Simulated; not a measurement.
# Ni4F8, r2SCAN: a self-consistent calculation at fixed positions

Program: an electronic-structure code (development build), plane waves with its own PAW datasets. The cell matches entry 9007538 of the Crystallography Open Database, at 0.969 times its volume per atom.

## Input

Lengths are in Å, energies in eV and positions fractional. Keys for the starting density, mixing and convergence are left out.

```yaml
crystal:
  lattice:
    - [4.60103049, 0.0, 3.05145551]
    - [0.0, 4.60103049, 0.0]
    - [4.60103049, 0.0, -3.05145551]
  atoms:
    - { symbol: Ni, position: [0.0, 0.0, 0.0] }
    - { symbol: Ni, position: [0.5, 0.0, 0.5] }
    - { symbol: Ni, position: [0.0, 0.5, 0.5] }
    - { symbol: Ni, position: [0.5, 0.5, 0.0] }
    - { symbol: F, position: [0.1506, 0.3012, 0.1506] }
    - { symbol: F, position: [0.6506, 0.3012, 0.6506] }
    - { symbol: F, position: [0.3494, 0.8012, 0.8494] }
    - { symbol: F, position: [0.8494, 0.8012, 0.3494] }
    - { symbol: F, position: [0.3494, 0.6988, 0.3494] }
    - { symbol: F, position: [0.8494, 0.6988, 0.8494] }
    - { symbol: F, position: [0.1506, 0.1988, 0.6506] }
    - { symbol: F, position: [0.6506, 0.1988, 0.1506] }
kpoints:
  mp_grid: { grid: [4, 4, 4], shift: [0.0, 0.5, 0.0] }
magnetization:
  spin_polarized: true
scf:
  occupations: { method: fermi_dirac }
hamiltonian:
  pseudopotentials: { kind: paw }
  xc: r2scan
basis:
  ecutwfc: 500
```

## Result

- Free energy: -29863.0409 eV per cell, -2488.5867 eV per atom (its zero depends on the PAW datasets)
- Energy extrapolated to zero smearing: -29863.0409 eV per cell
- Valence electrons: 128
- k-points at the start of the run: 32 (the crystal's symmetry wasn't imposed)
- Spin: collinear
- Total spin moment of the cell: about 0.0 μB

Electrons near each atom are the smooth valence density's integral over a sphere (radii in Å: Ni 1.38, F 0.96). The spheres may overlap, only waves up to 11 Å⁻¹ are summed, and the values aren't ionic charges. The spin moments are the program's own, from other spheres that don't overlap.

| Atom | Electrons | Spin moment, μB |
|---|---|---|
| Ni 1 | 17.70 | -1.69 |
| Ni 2 | 17.70 | -1.69 |
| Ni 3 | 17.70 | 1.69 |
| Ni 4 | 17.70 | 1.69 |
| F 5 | 6.77 | 0.04 |
| F 6 | 6.77 | 0.04 |
| F 7 | 6.77 | -0.04 |
| F 8 | 6.77 | -0.04 |
| F 9 | 6.77 | 0.04 |
| F 10 | 6.77 | 0.04 |
| F 11 | 6.77 | -0.04 |
| F 12 | 6.77 | -0.04 |

Long-wave Fourier components of the smooth valence density, as its integral over the cell times exp(-iG·r), in electrons:

| h k l | d, Å | Re | Im |
|---|---|---|---|
| 1 1 1 | 3.253 | 59.9 | 0.00 |
| 1 -1 1 | 3.253 | 59.9 | 0.00 |
| 0 0 2 | 2.543 | 36.9 | 0.00 |
| 1 1 -1 | 2.543 | 36.9 | 0.00 |
| 1 -1 -1 | 2.543 | 36.9 | 0.00 |
| 2 0 0 | 2.543 | 36.9 | 0.00 |
| 0 2 0 | 2.300 | 17.3 | 0.00 |
| 2 0 2 | 2.300 | 17.3 | 0.00 |
| 0 1 2 | 2.226 | -32.1 | 0.00 |
| 0 1 -2 | 2.226 | 32.1 | 0.00 |
| 2 1 0 | 2.226 | -32.1 | 0.00 |
| 2 -1 0 | 2.226 | 32.1 | 0.00 |
| 1 2 1 | 2.058 | 18.8 | 0.00 |
| 1 -2 1 | 2.058 | -18.8 | 0.00 |

This state isn't known to be the ground state.
